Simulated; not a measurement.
# La4O12Ti4, PBE +U: a self-consistent calculation at fixed positions

Program: an electronic-structure code (development build), plane waves with its own PAW datasets. The cell is a known structure type with other elements put in, at an estimated volume. It was generated, and needn't be a real material.

## Input

Lengths are in Å, energies in eV and positions fractional. Keys for the starting density, mixing and convergence are left out.

```yaml
crystal:
  lattice:
    - [7.98265987, 4.70121419, 0.0]
    - [2.7686761, -4.70121419, 0.0]
    - [2.60699188, 1.53533069, 4.44344074]
  atoms:
    - { symbol: La, position: [0.25, 0.0, 0.25], spin: 0.0 }
    - { symbol: La, position: [0.75, 0.5, 0.25], spin: 0.0 }
    - { symbol: La, position: [0.25, 0.5, 0.75], spin: 0.0 }
    - { symbol: La, position: [0.75, 0.0, 0.75], spin: 0.0 }
    - { symbol: O, position: [0.24995, 0.94785, 0.75], spin: 0.0 }
    - { symbol: O, position: [0.74995, 0.44785, 0.75], spin: 0.0 }
    - { symbol: O, position: [0.4739, 0.2761, 0.3021], spin: 0.0 }
    - { symbol: O, position: [0.9739, 0.7761, 0.3021], spin: 0.0 }
    - { symbol: O, position: [0.02605, 0.27605, 0.1978], spin: 0.0 }
    - { symbol: O, position: [0.52605, 0.77605, 0.1978], spin: 0.0 }
    - { symbol: O, position: [0.25005, 0.55215, 0.25], spin: 0.0 }
    - { symbol: O, position: [0.75005, 0.05215, 0.25], spin: 0.0 }
    - { symbol: O, position: [0.0261, 0.2239, 0.6979], spin: 0.0 }
    - { symbol: O, position: [0.5261, 0.7239, 0.6979], spin: 0.0 }
    - { symbol: O, position: [0.47395, 0.22395, 0.8022], spin: 0.0 }
    - { symbol: O, position: [0.97395, 0.72395, 0.8022], spin: 0.0 }
    - { symbol: Ti, position: [0.0, 0.0, 0.0], spin: 1.0 }
    - { symbol: Ti, position: [0.5, 0.5, 0.0], spin: -1.0 }
    - { symbol: Ti, position: [0.0, 0.5, 0.5], spin: 1.0 }
    - { symbol: Ti, position: [0.5, 0.0, 0.5], spin: -1.0 }
kpoints:
  mp_grid: { grid: [3, 4, 4], shift: [0.0, 0.0, 0.5] }
magnetization:
  spin_polarized: true
scf:
  occupations: { method: methfessel_paxton, width: 0.2205 }
hamiltonian:
  pseudopotentials: { kind: paw }
  xc: pbe
  hubbard:
    projectors: all-electron-ortho-atomic
    sites: [{ species: Ti, l: d, u: 1.94, j: 0.62 }]
basis:
  ecutwfc: 420
```

## Result

- Free energy: -41835.9904 eV per cell, -2091.7995 eV per atom (its zero depends on the PAW datasets)
- Energy extrapolated to zero smearing: -41835.9901 eV per cell
- Valence electrons: 164
- k-points at the start of the run: 24
- Spin: collinear
- Total spin moment of the cell: about 0.0 μB

Electrons near each atom are the smooth valence density's integral over a sphere (radii in Å: La 1.40, O 0.95, Ti 1.40). The spheres may overlap, only waves up to 11 Å⁻¹ are summed, and the values aren't ionic charges. The spin moments are the program's own, from other spheres that don't overlap.

| Atom | Electrons | Spin moment, μB |
|---|---|---|
| La 1 | 8.29 | 0.00 |
| La 2 | 8.29 | 0.00 |
| La 3 | 8.29 | 0.00 |
| La 4 | 8.29 | 0.00 |
| O 5 | 5.81 | 0.00 |
| O 6 | 5.81 | 0.00 |
| O 7 | 5.81 | 0.01 |
| O 8 | 5.81 | -0.01 |
| O 9 | 5.81 | -0.01 |
| O 10 | 5.81 | 0.01 |
| O 11 | 5.81 | 0.00 |
| O 12 | 5.81 | 0.00 |
| O 13 | 5.81 | -0.01 |
| O 14 | 5.81 | 0.01 |
| O 15 | 5.81 | 0.01 |
| O 16 | 5.81 | -0.01 |
| Ti 17 | 12.45 | 0.29 |
| Ti 18 | 12.45 | -0.29 |
| Ti 19 | 12.45 | 0.31 |
| Ti 20 | 12.45 | -0.31 |

Long-wave Fourier components of the smooth valence density, as the integral over the cell of the density times exp(-iG·r), in electrons:

| h k l | d, Å | Re | Im |
|---|---|---|---|
| 2 0 1 | 4.356 | 0.04 | 0.00 |
| 1 -1 1 | 3.829 | 29.7 | 0.00 |
| 2 0 0 | 3.829 | 29.7 | 0.00 |
| 1 1 1 | 3.829 | 29.7 | 0.00 |
| 1 -1 -1 | 2.728 | 22.0 | 0.00 |
| 0 2 0 | 2.728 | 22.0 | 0.00 |
| 1 1 -1 | 2.728 | 22.0 | 0.00 |
| 3 -1 1 | 2.687 | 24.9 | 0.00 |
| 2 0 2 | 2.687 | 24.8 | 0.00 |
| 3 1 1 | 2.687 | 24.9 | 0.00 |
| 0 2 1 | 2.325 | -0.04 | 0.00 |
| 2 -2 1 | 2.312 | -18.4 | 0.00 |
| 3 -1 0 | 2.312 | 18.4 | 0.00 |
| 1 1 2 | 2.312 | -18.4 | 0.00 |

This state isn't known to be the ground state.
